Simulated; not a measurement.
# Pd2InY, r2SCAN: a self-consistent calculation at fixed positions

Program: an electronic-structure code (development build), plane waves with its own PAW datasets. The cell is a known structure type with other elements put in, then strained and with its atoms displaced. It was generated, and needn't be a real material.

## Input

Lengths are in Å, energies in eV and positions fractional. Keys for the starting density, mixing and convergence are left out.

```yaml
crystal:
  lattice:
    - [0.032308, 3.363853, 3.344487]
    - [3.396433, -0.053117, 3.429912]
    - [3.320357, 3.373202, 0.02296]
  atoms:
    - { symbol: Pd, position: [0.258804, 0.171233, 0.300021] }
    - { symbol: Pd, position: [0.825626, 0.72926, 0.747957] }
    - { symbol: In, position: [0.056755, 0.005468, 0.956741] }
    - { symbol: "Y", position: [0.51033, 0.521331, 0.503959] }
kpoints:
  mp_grid: { grid: [5, 5, 5], shift: [0.0, 0.0, 0.5] }
magnetization:
  spin_polarized: false
scf:
  occupations: { method: fermi_dirac }
  lower_state_search: "off"
hamiltonian:
  pseudopotentials: { kind: paw }
  xc: r2scan
basis:
  ecutwfc: 500
```

## Result

- Free energy: -23445.9195 eV per cell, -5861.4799 eV per atom (its zero depends on the PAW datasets)
- Energy extrapolated to zero smearing: -23445.8875 eV per cell
- Valence electrons: 60
- k-points at the start of the run: 63
- Spin: not polarised

Electrons near each atom are the smooth valence density's integral over a sphere (radii in Å: Pd 1.40, In 1.40, Y 1.40). The spheres may overlap, only waves up to 11 Å⁻¹ are summed, and the values aren't ionic charges.

| Atom | Electrons |
|---|---|
| Pd 1 | 17.46 |
| Pd 2 | 17.40 |
| In 3 | 11.62 |
| Y 4 | 9.01 |

Long-wave Fourier components of the smooth valence density, as the integral over the cell of the density times exp(-iG·r), in electrons:

| h k l | d, Å | Re | Im |
|---|---|---|---|
| 0 1 0 | 3.975 | 7.32 | 2.18 |
| 1 1 1 | 3.893 | -3.73 | 1.06 |
| 0 0 1 | 3.856 | -2.36 | 3.29 |
| 1 0 0 | 3.843 | 7.42 | -4.26 |
| 1 0 1 | 3.394 | -9.07 | 9.13 |
| 1 1 0 | 3.374 | -9.97 | -5.50 |
| 0 1 1 | 3.341 | -11.2 | -3.08 |
| 0 1 -1 | 2.415 | 25.6 | 5.76 |
| 1 2 1 | 2.413 | 26.6 | 1.33 |
| 1 -1 0 | 2.396 | 25.2 | -11.9 |
| 2 1 1 | 2.372 | 24.6 | -9.87 |
| 1 1 2 | 2.366 | 27.4 | -4.72 |
| 1 0 -1 | 2.337 | 25.3 | -5.50 |
| 1 -1 1 | 2.067 | 0.42 | 1.03 |

This state isn't known to be the ground state.
